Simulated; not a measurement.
# B2Cl6, HSE06: a self-consistent calculation at fixed positions

Program: an electronic-structure code (development build), plane waves with its own PAW datasets. The cell is a known structure type with other elements put in, at an estimated volume. It was generated, and needn't be a real material.

## Input

Lengths are in Å, energies in eV and positions fractional. Keys for the starting density, mixing and convergence are left out.

```yaml
crystal:
  lattice:
    - [0.0, -3.382517, 4.984923]
    - [2.74101, -1.981973, -4.984923]
    - [3.878967, 1.981973, 4.984923]
  atoms:
    - { symbol: B, position: [0.0, 0.0, 0.0] }
    - { symbol: B, position: [0.5, 0.5, 0.5] }
    - { symbol: Cl, position: [0.417, 0.917, 0.75] }
    - { symbol: Cl, position: [0.083, 0.25, 0.75] }
    - { symbol: Cl, position: [0.75, 0.583, 0.75] }
    - { symbol: Cl, position: [0.583, 0.083, 0.25] }
    - { symbol: Cl, position: [0.917, 0.75, 0.25] }
    - { symbol: Cl, position: [0.25, 0.417, 0.25] }
kpoints:
  mp_grid: { grid: [2, 2, 2], shift: [0, 0, 0] }
magnetization:
  spin_polarized: false
scf:
  occupations: { method: gaussian, width: 0.0108 }
hamiltonian:
  pseudopotentials: { kind: paw }
  xc: hse06
basis:
  ecutwfc: 420
```

## Result

The hybrid ran on the mesh above. Its free energy and density were then corrected to a 4×4×3 mesh, by adding the change that a PBE run showed between the two meshes.

- Free energy: -6787.9434 eV per cell, -848.4929 eV per atom (its zero depends on the PAW datasets)
- Valence electrons: 48
- k-points at the start of the run: 4
- Spin: not polarised

Electrons near each atom are the smooth valence density's integral over a sphere (radii in Å: B 1.15, Cl 1.28). The spheres may overlap, only waves up to 11 Å⁻¹ are summed, and the values aren't ionic charges.

| Atom | Electrons |
|---|---|
| B 1 | 1.78 |
| B 2 | 1.78 |
| Cl 3 | 6.03 |
| Cl 4 | 6.03 |
| Cl 5 | 6.03 |
| Cl 6 | 6.03 |
| Cl 7 | 6.03 |
| Cl 8 | 6.03 |

Long-wave Fourier components of the smooth valence density, as its integral over the cell times exp(-iG·r), in electrons:

| h k l | d, Å | Re | Im |
|---|---|---|---|
| 1 0 1 | 4.439 | 3.29 | 0.00 |
| 0 1 -1 | 4.439 | 3.29 | 0.00 |
| 1 -1 0 | 4.439 | 3.29 | 0.00 |
| 1 0 -1 | 3.283 | 2.11 | 0.00 |
| 0 1 1 | 3.283 | 2.11 | 0.00 |
| 1 -1 2 | 3.283 | 2.11 | 0.00 |
| 1 1 0 | 3.012 | -8.36 | 0.00 |
| 2 -1 1 | 3.012 | -8.36 | 0.00 |
| 1 -2 1 | 3.012 | -8.36 | 0.00 |
| 0 0 2 | 2.816 | -17.0 | 0.00 |
| 1 1 1 | 2.656 | 14.7 | 0.00 |
| 1 1 -1 | 2.656 | -14.7 | 0.00 |
| 2 -1 0 | 2.656 | 14.7 | 0.00 |
| 1 -2 0 | 2.656 | -14.7 | 0.00 |

This state isn't known to be the ground state.
